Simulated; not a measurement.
# TiSnCu2S4, RPBE: a self-consistent calculation at fixed positions

Program: an electronic-structure code (development build), plane waves with its own PAW datasets. The cell is a known structure type with other elements put in, at an estimated volume. It was generated, and needn't be a real material.

## Input

Lengths are in Å, energies in eV and positions fractional. Keys for the starting density, mixing and convergence are left out.

```yaml
crystal:
  lattice:
    - [0.0, 5.49606405, 0.0]
    - [5.49606405, 0.0, 0.0]
    - [2.74803203, 2.74803203, -5.39792034]
  atoms:
    - { symbol: Ti, position: [0.0, 0.0, 0.0] }
    - { symbol: Sn, position: [0.5, 0.5, 0.0] }
    - { symbol: Cu, position: [0.25, 0.75, 0.5] }
    - { symbol: Cu, position: [0.75, 0.25, 0.5] }
    - { symbol: S, position: [0.377, 0.377, 0.736] }
    - { symbol: S, position: [0.623, 0.113, 0.264] }
    - { symbol: S, position: [0.887, 0.887, 0.736] }
    - { symbol: S, position: [0.113, 0.623, 0.264] }
kpoints:
  mp_grid: { grid: [4, 4, 4], shift: [0.0, 0.0, 0.0] }
magnetization:
  spin_polarized: false
scf:
  occupations: { method: fermi_dirac, width: 0.1168 }
  lower_state_search: "off"
hamiltonian:
  pseudopotentials: { kind: paw }
  xc: rpbe
basis:
  ecutwfc: 420
```

## Result

- Free energy: -25423.5210 eV per cell, -3177.9401 eV per atom (its zero depends on the PAW datasets)
- Energy extrapolated to zero smearing: -25423.4192 eV per cell
- Valence electrons: 88
- k-points at the start of the run: 13
- Spin: not polarised

Electrons near each atom are the smooth valence density's integral over a sphere (radii in Å: Ti 1.40, Sn 1.40, Cu 1.40, S 1.32). The spheres may overlap, only waves up to 11 Å⁻¹ are summed, and the values aren't ionic charges.

| Atom | Electrons |
|---|---|
| Ti 1 | 10.98 |
| Sn 2 | 12.40 |
| Cu 3 | 18.70 |
| Cu 4 | 18.70 |
| S 5 | 5.51 |
| S 6 | 5.51 |
| S 7 | 5.51 |
| S 8 | 5.51 |

Long-wave Fourier components of the smooth valence density, as its integral over the cell times exp(-iG·r), in electrons:

| h k l | d, Å | Re | Im |
|---|---|---|---|
| 0 0 1 | 5.398 | -14.9 | 0.00 |
| 0 1 1 | 4.898 | -0.96 | 0.00 |
| 1 0 1 | 4.898 | -0.96 | 0.00 |
| 0 1 0 | 4.898 | -0.96 | 0.00 |
| 1 0 0 | 4.898 | -0.96 | 0.00 |
| 1 1 1 | 3.886 | -13.7 | 0.00 |
| 1 -1 0 | 3.886 | -13.7 | 0.00 |
| 1 1 2 | 3.154 | 45.7 | -11.5 |
| 1 1 0 | 3.154 | 45.7 | 11.5 |
| 1 -1 1 | 3.154 | 45.7 | 11.5 |
| 1 -1 -1 | 3.154 | 45.7 | -11.5 |
| 0 1 2 | 3.011 | -1.14 | 0.00 |
| 1 0 2 | 3.011 | -1.14 | 0.00 |
| 0 1 -1 | 3.011 | -1.14 | 0.00 |

This state isn't known to be the ground state.
